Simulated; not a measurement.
# Pb2Pd2O4, r2SCAN with spin-orbit coupling: a self-consistent calculation at fixed positions

Program: an electronic-structure code (development build), plane waves with its own PAW datasets. The cell matches entry 2002191 of the Crystallography Open Database, at 0.982 times its volume per atom.

## Input

Lengths are in Å, energies in eV and positions fractional. Keys for the starting density, mixing and convergence are left out.

```yaml
crystal:
  lattice:
    - [0.0, 0.0, 4.631095]
    - [4.70066, -2.714557, 2.315547]
    - [4.70066, 2.714557, -2.315547]
  atoms:
    - { symbol: Pb, position: [0.0247, 0.75, 0.25] }
    - { symbol: Pb, position: [0.9753, 0.25, 0.75] }
    - { symbol: Pd, position: [0.5, 0.0, 0.5], spin: 1, spin_axis: [0.79653, 0.45998, -0.39237] }
    - { symbol: Pd, position: [0.5, 0.5, 0.0], spin: 1, spin_axis: [0.79653, 0.45998, -0.39237] }
    - { symbol: O, position: [0.0, 0.354, 0.354] }
    - { symbol: O, position: [0.5, 0.146, 0.146] }
    - { symbol: O, position: [0.0, 0.646, 0.646] }
    - { symbol: O, position: [0.5, 0.854, 0.854] }
kpoints:
  mp_grid: { grid: [5, 4, 4], shift: [0.0, 0.5, 0.5] }
magnetization:
  noncollinear: true
  spin_orbit: true
scf:
  occupations: { method: fermi_dirac }
hamiltonian:
  pseudopotentials: { kind: paw_fr }
  xc: r2scan
basis:
  ecutwfc: 500
```

## Result

- Free energy: -40002.6972 eV per cell, -5000.3372 eV per atom (its zero depends on the PAW datasets)
- Energy extrapolated to zero smearing: -40002.6907 eV per cell
- Valence electrons: 88
- k-points at the start of the run: 40
- Spin: spinor wavefunctions, with every site's spin moment under 0.01 μB

Electrons near each atom are the smooth valence density's integral over a sphere (radii in Å: Pb 1.40, Pd 1.40, O 0.95). The spheres may overlap, only waves up to 11 Å⁻¹ are summed, and the values aren't ionic charges.

| Atom | Electrons |
|---|---|
| Pb 1 | 12.02 |
| Pb 2 | 12.02 |
| Pd 3 | 17.54 |
| Pd 4 | 17.54 |
| O 5 | 5.69 |
| O 6 | 5.69 |
| O 7 | 5.69 |
| O 8 | 5.69 |

Long-wave Fourier components of the smooth valence density, as the integral over the cell of the density times exp(-iG·r), in electrons:

| h k l | d, Å | Re | Im |
|---|---|---|---|
| 0 1 1 | 4.701 | -14.3 | 0.00 |
| 1 0 -1 | 4.154 | -9.37 | 0.00 |
| 1 1 0 | 4.154 | -9.37 | 0.00 |
| 1 0 0 | 3.523 | -8.77 | 0.00 |
| 1 1 -1 | 3.523 | 8.77 | 0.00 |
| 1 1 1 | 2.819 | 35.8 | 0.00 |
| 1 -1 -1 | 2.819 | 35.8 | 0.00 |
| 1 0 -2 | 2.819 | -35.8 | 0.00 |
| 1 2 0 | 2.819 | -35.8 | 0.00 |
| 0 1 -1 | 2.715 | -18.2 | 0.00 |
| 1 2 1 | 2.595 | 16.7 | 0.00 |
| 1 -1 -2 | 2.595 | 16.7 | 0.00 |
| 0 0 2 | 2.351 | 3.52 | 0.00 |
| 0 2 0 | 2.351 | 3.52 | 0.00 |

This state isn't known to be the ground state.
